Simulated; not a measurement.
# Cu8Ag7S8, a composed functional: a self-consistent calculation at fixed positions

Program: an electronic-structure code (development build), plane waves with its own PAW datasets. The cell is a crystal's, with a point defect. It was generated, and needn't be a real material.

## Input

Lengths are in Å, energies in eV and positions fractional. Keys for the starting density, mixing and convergence are left out.

```yaml
crystal:
  lattice:
    - [8.011081, 0.134125, -0.204044]
    - [0.109324, 6.483347, -0.005998]
    - [3.805819, 0.05986, 8.145555]
  atoms:
    - { symbol: Cu, position: [0.133905, 0.57045, 0.715042], spin: 1.0 }
    - { symbol: Cu, position: [0.637622, 0.564215, 0.721191], spin: 1.0 }
    - { symbol: Cu, position: [0.384415, 0.438327, 0.224396], spin: 1.0 }
    - { symbol: Cu, position: [0.879248, 0.436082, 0.225731], spin: 1.0 }
    - { symbol: Cu, position: [0.378863, 0.079525, 0.741419], spin: 1.0 }
    - { symbol: Cu, position: [0.88891, 0.077899, 0.726356], spin: 1.0 }
    - { symbol: Cu, position: [0.139372, 0.929502, 0.227153], spin: 1.0 }
    - { symbol: Cu, position: [0.625969, 0.926042, 0.242841], spin: 1.0 }
    - { symbol: Ag, position: [0.753455, 0.944897, 0.496998] }
    - { symbol: Ag, position: [0.99292, 0.0477, 0.993538] }
    - { symbol: Ag, position: [0.504433, 0.064094, 0.009424] }
    - { symbol: Ag, position: [0.26875, 0.427654, 0.963323] }
    - { symbol: Ag, position: [0.767952, 0.434681, 0.972207] }
    - { symbol: Ag, position: [0.021019, 0.561532, 0.467658] }
    - { symbol: Ag, position: [0.522152, 0.57562, 0.464649] }
    - { symbol: S, position: [0.143077, 0.199659, 0.718432] }
    - { symbol: S, position: [0.637944, 0.19522, 0.715996] }
    - { symbol: S, position: [0.394502, 0.799574, 0.21608] }
    - { symbol: S, position: [0.887807, 0.789807, 0.215076] }
    - { symbol: S, position: [0.365502, 0.721593, 0.766204] }
    - { symbol: S, position: [0.865156, 0.715043, 0.769738] }
    - { symbol: S, position: [0.122481, 0.273736, 0.257528] }
    - { symbol: S, position: [0.615206, 0.27561, 0.26907] }
kpoints:
  mp_grid: { grid: [3, 3, 3], shift: [0.0, 0.0, 0.5] }
magnetization:
  spin_polarized: true
scf:
  occupations: { method: fermi_dirac }
hamiltonian:
  pseudopotentials: { kind: paw }
  xc: { exchange: r2scan, correlation: pbe }
basis:
  ecutwfc: 500
```

## Result

- Free energy: -113520.5815 eV per cell, -4935.6775 eV per atom (its zero depends on the PAW datasets)
- Energy extrapolated to zero smearing: -113520.5041 eV per cell
- Valence electrons: 333
- k-points at the start of the run: 14
- Spin: collinear, with every site's spin moment under 0.01 μB

Electrons near each atom are the smooth valence density's integral over a sphere (radii in Å: Cu 1.40, Ag 1.40, S 1.32). The spheres may overlap, only waves up to 11 Å⁻¹ are summed, and the values aren't ionic charges.

| Atom | Electrons |
|---|---|
| Cu 1 | 18.65 |
| Cu 2 | 18.62 |
| Cu 3 | 18.64 |
| Cu 4 | 18.67 |
| Cu 5 | 18.92 |
| Cu 6 | 18.79 |
| Cu 7 | 18.80 |
| Cu 8 | 18.94 |
| Ag 9 | 18.01 |
| Ag 10 | 18.02 |
| Ag 11 | 18.01 |
| Ag 12 | 17.96 |
| Ag 13 | 17.98 |
| Ag 14 | 17.93 |
| Ag 15 | 17.93 |
| S 16 | 5.58 |
| S 17 | 5.63 |
| S 18 | 5.61 |
| S 19 | 5.58 |
| S 20 | 5.46 |
| S 21 | 5.50 |
| S 22 | 5.48 |
| S 23 | 5.48 |

Long-wave Fourier components of the smooth valence density, as its integral over the cell times exp(-iG·r), in electrons:

| h k l | d, Å | Re | Im |
|---|---|---|---|
| 0 0 1 | 8.240 | 16.5 | -1.32 |
| 1 0 0 | 7.342 | -0.61 | 17.6 |
| 1 0 1 | 7.061 | 0.52 | -13.7 |
| 0 1 0 | 6.481 | -13.5 | -6.32 |
| 0 1 -1 | 5.095 | 7.03 | -39.4 |
| 0 1 1 | 5.093 | 25.0 | -39.9 |
| 1 1 0 | 4.935 | -5.94 | 13.4 |
| 1 1 1 | 4.846 | 4.75 | -11.8 |
| 1 -1 0 | 4.785 | 6.04 | 13.0 |
| 1 -1 1 | 4.706 | -3.29 | -16.6 |
| 1 0 -1 | 4.637 | -2.41 | -20.7 |
| 1 0 2 | 4.427 | 1.45 | 15.4 |
| 0 0 2 | 4.120 | -53.9 | -14.4 |
| 2 0 1 | 4.000 | -15.1 | 7.45 |

This state isn't known to be the ground state.
